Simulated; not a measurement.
# Sc4C10Ge2, a composed functional: a self-consistent calculation at fixed positions

Program: an electronic-structure code (development build), plane waves with its own PAW datasets. The cell is a known structure type with other elements put in, then strained and with its atoms displaced. It was generated, and needn't be a real material.

## Input

Lengths are in Å, energies in eV and positions fractional. Keys for the starting density, mixing and convergence are left out.

```yaml
crystal:
  lattice:
    - [-0.04464, 5.179965, -0.031264]
    - [7.280102, -2.653644, 0.130807]
    - [-0.079043, 0.030598, -4.946691]
  atoms:
    - { symbol: Sc, position: [0.397762, 0.335462, 0.74985] }
    - { symbol: Sc, position: [0.607446, 0.660228, 0.253807] }
    - { symbol: Sc, position: [0.048919, 0.664788, 0.754903] }
    - { symbol: Sc, position: [0.949357, 0.334624, 0.256055] }
    - { symbol: C, position: [0.576869, 0.998612, 0.479835] }
    - { symbol: C, position: [0.432528, 0.003909, 0.982082] }
    - { symbol: C, position: [0.261855, 0.192276, 0.33148] }
    - { symbol: C, position: [0.740404, 0.811961, 0.830486] }
    - { symbol: C, position: [0.070987, 0.81002, 0.337576] }
    - { symbol: C, position: [0.928567, 0.187646, 0.830464] }
    - { symbol: Ge, position: [0.68677, 0.000368, 0.790089] }
    - { symbol: Ge, position: [0.313871, 0.998074, 0.27977] }
    - { symbol: C, position: [0.741295, 0.510057, 0.525895] }
    - { symbol: C, position: [0.266438, 0.490065, 0.015792] }
    - { symbol: C, position: [0.225732, 0.491284, 0.528904] }
    - { symbol: C, position: [0.775102, 0.509135, 0.031479] }
kpoints:
  mp_grid: { grid: [4, 3, 4], shift: [0.5, 0.5, 0.0] }
magnetization:
  spin_polarized: false
scf:
  occupations: { method: fermi_dirac }
  lower_state_search: "off"
hamiltonian:
  pseudopotentials: { kind: paw }
  xc:
    exchange: { pbe: { weight: 1.0, kappa: 0.826, mu: 0.1345 } }
    correlation: pbesol
basis:
  ecutwfc: 420
```

## Result

- Free energy: -19412.0949 eV per cell, -1213.2559 eV per atom (its zero depends on the PAW datasets)
- Energy extrapolated to zero smearing: -19411.9356 eV per cell
- Valence electrons: 112
- k-points at the start of the run: 24
- Spin: not polarised

Electrons near each atom are the smooth valence density's integral over a sphere (radii in Å: Sc 1.40, C 1.06, Ge 1.40). The spheres may overlap, only waves up to 11 Å⁻¹ are summed, and the values aren't ionic charges.

| Atom | Electrons |
|---|---|
| Sc 1 | 10.23 |
| Sc 2 | 10.25 |
| Sc 3 | 10.28 |
| Sc 4 | 10.22 |
| C 5 | 4.16 |
| C 6 | 4.38 |
| C 7 | 3.81 |
| C 8 | 3.85 |
| C 9 | 3.87 |
| C 10 | 3.93 |
| Ge 11 | 16.38 |
| Ge 12 | 16.20 |
| C 13 | 3.66 |
| C 14 | 3.63 |
| C 15 | 3.63 |
| C 16 | 3.64 |

Long-wave Fourier components of the smooth valence density, as its integral over the cell times exp(-iG·r), in electrons:

| h k l | d, Å | Re | Im |
|---|---|---|---|
| 0 1 0 | 7.254 | 3.69 | -0.08 |
| 0 0 1 | 4.945 | 0.36 | 0.04 |
| 1 -1 0 | 4.904 | -6.07 | -0.34 |
| 1 0 0 | 4.851 | -6.21 | 0.53 |
| 0 1 -1 | 4.147 | 0.88 | 0.11 |
| 0 1 1 | 4.027 | 0.83 | 0.00 |
| 0 2 0 | 3.627 | 16.3 | -0.06 |
| 1 -2 0 | 3.565 | -21.2 | 0.47 |
| 1 -1 1 | 3.521 | -11.3 | 5.38 |
| 1 1 0 | 3.505 | -20.1 | 0.27 |
| 1 0 1 | 3.464 | -12.3 | 5.39 |
| 1 0 -1 | 3.462 | 11.4 | 5.19 |
| 1 -1 -1 | 3.445 | 10.6 | 5.09 |
| 0 2 -1 | 2.970 | 0.79 | -0.23 |

This state isn't known to be the ground state.
